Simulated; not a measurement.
# Zr2W4, PBE0: a self-consistent calculation at fixed positions

Program: an electronic-structure code (development build), plane waves with its own PAW datasets. The cell is a known structure type with other elements put in, at an estimated volume. It was generated, and needn't be a real material.

## Input

Lengths are in Å, energies in eV and positions fractional. Keys for the starting density, mixing and convergence are left out.

```yaml
crystal:
  lattice:
    - [0.0, 3.870021, 3.870021]
    - [3.870021, 0.0, 3.870021]
    - [3.870021, 3.870021, 0.0]
  atoms:
    - { symbol: Zr, position: [0.0, 0.0, 0.0] }
    - { symbol: Zr, position: [0.25, 0.25, 0.25] }
    - { symbol: W, position: [0.625, 0.625, 0.625] }
    - { symbol: W, position: [0.125, 0.625, 0.625] }
    - { symbol: W, position: [0.625, 0.625, 0.125] }
    - { symbol: W, position: [0.625, 0.125, 0.625] }
kpoints:
  mp_grid: { grid: [2, 2, 2], shift: [0, 0, 0] }
magnetization:
  spin_polarized: false
scf:
  occupations: { method: fermi_dirac }
hamiltonian:
  pseudopotentials: { kind: paw }
  xc: pbe0
basis:
  ecutwfc: 420
```

## Result

The hybrid ran on the mesh above. Its free energy and density were then corrected to a 4×4×4 mesh, by adding the change that a PBE run showed between the two meshes.

- Free energy: -49905.2338 eV per cell, -8317.5390 eV per atom (its zero depends on the PAW datasets)
- Valence electrons: 80
- k-points at the start of the run: 3
- Spin: not polarised

Electrons near each atom are the smooth valence density's integral over a sphere (radii in Å: Zr 1.40, W 1.40). The spheres may overlap, only waves up to 11 Å⁻¹ are summed, and the values aren't ionic charges.

| Atom | Electrons |
|---|---|
| Zr 1 | 9.84 |
| Zr 2 | 9.84 |
| W 3 | 12.51 |
| W 4 | 12.51 |
| W 5 | 12.51 |
| W 6 | 12.51 |

Long-wave Fourier components of the smooth valence density, as its integral over the cell times exp(-iG·r), in electrons:

| h k l | d, Å | Re | Im |
|---|---|---|---|
| 1 1 1 | 4.469 | -6.11 | -6.11 |
| 0 1 0 | 4.469 | -6.11 | 6.11 |
| 1 0 0 | 4.469 | -6.11 | 6.11 |
| 0 0 1 | 4.469 | -6.11 | 6.11 |
| 0 1 -1 | 2.736 | 10.4 | 0.00 |
| 1 0 -1 | 2.736 | 10.4 | 0.00 |
| 1 1 2 | 2.736 | 10.4 | 0.00 |
| 1 2 1 | 2.736 | 10.4 | 0.00 |
| 1 -1 0 | 2.736 | 10.4 | 0.00 |
| 2 1 1 | 2.736 | 10.4 | 0.00 |
| 0 1 2 | 2.334 | 11.3 | 11.3 |
| 0 2 1 | 2.334 | 11.3 | 11.3 |
| 1 0 2 | 2.334 | 11.3 | 11.3 |
| 1 2 2 | 2.334 | 11.3 | -11.3 |

This state isn't known to be the ground state.
